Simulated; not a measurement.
# HoSi2Mn2, PBE: a self-consistent calculation at fixed positions

Program: an electronic-structure code (development build), plane waves with its own PAW datasets. The cell is disordered. It was generated, and needn't be a real material.

## Input

Lengths are in Å, energies in eV and positions fractional. Keys for the starting density, mixing and convergence are left out.

```yaml
crystal:
  lattice:
    - [4.416008, -0.196365, -0.976947]
    - [0.508526, 4.42601, 0.794995]
    - [-0.42305, -0.677923, 4.534827]
  atoms:
    - { symbol: Ho, position: [0.789183, 0.760347, 0.806672] }
    - { symbol: Si, position: [0.032587, 0.244361, 0.149376] }
    - { symbol: Si, position: [0.233394, 0.48626, 0.598073] }
    - { symbol: Mn, position: [0.583616, 0.116695, 0.276789] }
    - { symbol: Mn, position: [0.396167, 0.620558, 0.162677] }
kpoints:
  mp_grid: { grid: [4, 4, 4], shift: [0.0, 0.0, 0.0] }
magnetization:
  spin_polarized: false
scf:
  occupations: { method: fermi_dirac }
  lower_state_search: "off"
hamiltonian:
  pseudopotentials: { kind: paw }
  xc: pbe
basis:
  ecutwfc: 420
```

## Result

- Free energy: -20384.2262 eV per cell, -4076.8452 eV per atom (its zero depends on the PAW datasets)
- Energy extrapolated to zero smearing: -20383.8697 eV per cell
- Valence electrons: 59
- k-points at the start of the run: 36
- Spin: not polarised

Electrons near each atom are the smooth valence density's integral over a sphere (radii in Å: Ho 1.40, Si 1.40, Mn 1.40). The spheres may overlap, only waves up to 11 Å⁻¹ are summed, and the values aren't ionic charges.

| Atom | Electrons |
|---|---|
| Ho 1 | 19.17 |
| Si 2 | 3.62 |
| Si 3 | 3.38 |
| Mn 4 | 14.60 |
| Mn 5 | 14.78 |

Long-wave Fourier components of the smooth valence density, as the integral over the cell of the density times exp(-iG·r), in electrons:

| h k l | d, Å | Re | Im |
|---|---|---|---|
| 0 1 0 | 4.522 | -0.91 | 14.6 |
| 0 0 1 | 4.397 | 9.77 | -7.88 |
| 1 0 0 | 4.322 | -14.2 | 12.1 |
| 1 0 -1 | 3.675 | 12.6 | -18.3 |
| 0 1 1 | 3.198 | -19.1 | 8.18 |
| 1 1 0 | 3.183 | -6.46 | 13.4 |
| 0 1 -1 | 3.108 | 10.7 | 10.3 |
| 1 -1 0 | 3.069 | 5.10 | 8.02 |
| 1 1 -1 | 2.861 | -2.22 | 15.3 |
| 1 -1 -1 | 2.842 | -1.82 | -15.6 |
| 1 0 1 | 2.707 | -12.5 | 18.1 |
| 1 1 1 | 2.365 | 4.98 | -15.7 |
| 1 -1 1 | 2.282 | 13.2 | 20.7 |
| 0 2 0 | 2.261 | -9.22 | -15.3 |

This state isn't known to be the ground state. Spin polarisation was switched off, and a magnetic state may lie much lower.
